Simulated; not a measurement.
# O8Y2Nb2, r2SCAN: a self-consistent calculation at fixed positions

Program: an electronic-structure code (development build), plane waves with its own PAW datasets. The cell matches entry 1530910 of the Crystallography Open Database, at 1.034 times its volume per atom.

## Input

Lengths are in Å, energies in eV and positions fractional. Keys for the starting density, mixing and convergence are left out.

```yaml
crystal:
  lattice:
    - [3.5580712, 5.53404708, 0.0]
    - [3.5580712, -5.53404708, 0.0]
    - [3.7263932, 0.0, -3.8493709]
  atoms:
    - { symbol: O, position: [0.286, 0.2024, 0.6626] }
    - { symbol: O, position: [0.7976, 0.714, 0.8374] }
    - { symbol: O, position: [0.714, 0.7976, 0.3374] }
    - { symbol: O, position: [0.2024, 0.286, 0.1626] }
    - { symbol: "Y", position: [0.6212, 0.3788, 0.75] }
    - { symbol: "Y", position: [0.3788, 0.6212, 0.25] }
    - { symbol: Nb, position: [0.1445, 0.8555, 0.75] }
    - { symbol: Nb, position: [0.8555, 0.1445, 0.25] }
    - { symbol: O, position: [0.5738, 0.01, 0.7032] }
    - { symbol: O, position: [0.99, 0.4262, 0.7968] }
    - { symbol: O, position: [0.4262, 0.99, 0.2968] }
    - { symbol: O, position: [0.01, 0.5738, 0.2032] }
kpoints:
  mp_grid: { grid: [4, 4, 5], shift: [0.5, 0.5, 0.0] }
magnetization:
  spin_polarized: false
scf:
  occupations: { method: fermi_dirac, width: 0.0122 }
  lower_state_search: "off"
hamiltonian:
  pseudopotentials: { kind: paw }
  xc: r2scan
basis:
  ecutwfc: 500
```

## Result

- Free energy: -21416.0938 eV per cell, -1784.6745 eV per atom (its zero depends on the PAW datasets)
- Energy extrapolated to zero smearing: -21416.0938 eV per cell
- Valence electrons: 96
- k-points at the start of the run: 26
- Spin: not polarised

Electrons near each atom are the smooth valence density's integral over a sphere (radii in Å: O 0.95, Y 1.40, Nb 1.40). The spheres may overlap, only waves up to 11 Å⁻¹ are summed, and the values aren't ionic charges.

| Atom | Electrons |
|---|---|
| O 1 | 5.81 |
| O 2 | 5.81 |
| O 3 | 5.81 |
| O 4 | 5.81 |
| Y 5 | 8.80 |
| Y 6 | 8.80 |
| Nb 7 | 12.20 |
| Nb 8 | 12.20 |
| O 9 | 5.79 |
| O 10 | 5.79 |
| O 11 | 5.79 |
| O 12 | 5.79 |

Long-wave Fourier components of the smooth valence density, as its integral over the cell times exp(-iG·r), in electrons:

| h k l | d, Å | Re | Im |
|---|---|---|---|
| 1 -1 0 | 5.534 | -5.37 | 0.00 |
| 0 1 1 | 4.810 | -8.13 | 0.00 |
| 1 0 1 | 4.810 | 8.13 | 0.00 |
| 0 1 0 | 4.642 | 2.42 | 0.00 |
| 1 0 0 | 4.642 | 2.42 | 0.00 |
| 1 -1 1 | 3.160 | 25.6 | 0.00 |
| 1 -1 -1 | 3.160 | -25.6 | 0.00 |
| 1 -2 -1 | 3.035 | -4.24 | 0.00 |
| 2 -1 1 | 3.035 | 4.24 | 0.00 |
| 1 -2 0 | 2.992 | -7.37 | 0.00 |
| 2 -1 0 | 2.992 | -7.37 | 0.00 |
| 0 2 1 | 2.991 | -22.7 | 0.00 |
| 2 0 1 | 2.991 | 22.7 | 0.00 |
| 2 -2 0 | 2.767 | 0.30 | 0.00 |

This state isn't known to be the ground state.
